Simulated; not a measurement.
# Hg2In2S4, r2SCAN: a self-consistent calculation at fixed positions

Program: an electronic-structure code (development build), plane waves with its own PAW datasets. The cell is a known structure type with other elements put in, at an estimated volume. It was generated, and needn't be a real material.

## Input

Lengths are in Å, energies in eV and positions fractional. Keys for the starting density, mixing and convergence are left out.

```yaml
crystal:
  lattice:
    - [-3.899301, 3.899301, 3.403111]
    - [3.899301, -3.899301, 3.403111]
    - [3.899301, 3.899301, -3.403111]
  atoms:
    - { symbol: Hg, position: [0.25, 0.25, 0.0] }
    - { symbol: Hg, position: [0.75, 0.75, 0.0] }
    - { symbol: In, position: [0.75, 0.25, 0.5] }
    - { symbol: In, position: [0.25, 0.75, 0.5] }
    - { symbol: S, position: [0.68, 0.18, 0.86] }
    - { symbol: S, position: [0.18, 0.32, 0.5] }
    - { symbol: S, position: [0.32, 0.82, 0.14] }
    - { symbol: S, position: [0.82, 0.68, 0.5] }
kpoints:
  mp_grid: { grid: [4, 4, 3], shift: [0.5, 0.5, 0.5] }
magnetization:
  spin_polarized: false
scf:
  occupations: { method: methfessel_paxton, width: 0.0768 }
  lower_state_search: "off"
hamiltonian:
  pseudopotentials: { kind: paw }
  xc: r2scan
basis:
  ecutwfc: 500
```

## Result

- Free energy: -42504.3402 eV per cell, -5313.0425 eV per atom (its zero depends on the PAW datasets)
- Energy extrapolated to zero smearing: -42504.3398 eV per cell
- Valence electrons: 90
- k-points at the start of the run: 16
- Spin: not polarised

Electrons near each atom are the smooth valence density's integral over a sphere (radii in Å: Hg 1.40, In 1.40, S 1.32). The spheres may overlap, only waves up to 11 Å⁻¹ are summed, and the values aren't ionic charges.

| Atom | Electrons |
|---|---|
| Hg 1 | 18.38 |
| Hg 2 | 18.38 |
| In 3 | 11.31 |
| In 4 | 11.31 |
| S 5 | 5.15 |
| S 6 | 5.15 |
| S 7 | 5.15 |
| S 8 | 5.15 |

Long-wave Fourier components of the smooth valence density, as its integral over the cell times exp(-iG·r), in electrons:

| h k l | d, Å | Re | Im |
|---|---|---|---|
| 0 0 1 | 5.514 | 9.60 | 0.00 |
| 1 -1 0 | 5.514 | 9.60 | 0.00 |
| 1 -1 1 | 3.899 | 38.5 | 0.00 |
| 1 -1 -1 | 3.899 | 38.5 | 0.00 |
| 1 1 -1 | 3.403 | -31.2 | 0.00 |
| 0 1 1 | 3.104 | 7.80 | 0.00 |
| 0 1 -2 | 3.104 | -7.80 | 0.00 |
| 1 0 1 | 3.104 | -7.80 | 0.00 |
| 1 0 -2 | 3.104 | 7.80 | 0.00 |
| 1 -2 0 | 3.104 | -7.79 | 0.00 |
| 1 -2 1 | 3.104 | 7.79 | 0.00 |
| 2 -1 0 | 3.104 | 7.79 | 0.00 |
| 2 -1 -1 | 3.104 | -7.79 | 0.00 |
| 0 2 -1 | 2.896 | -11.6 | 0.00 |

This state isn't known to be the ground state.
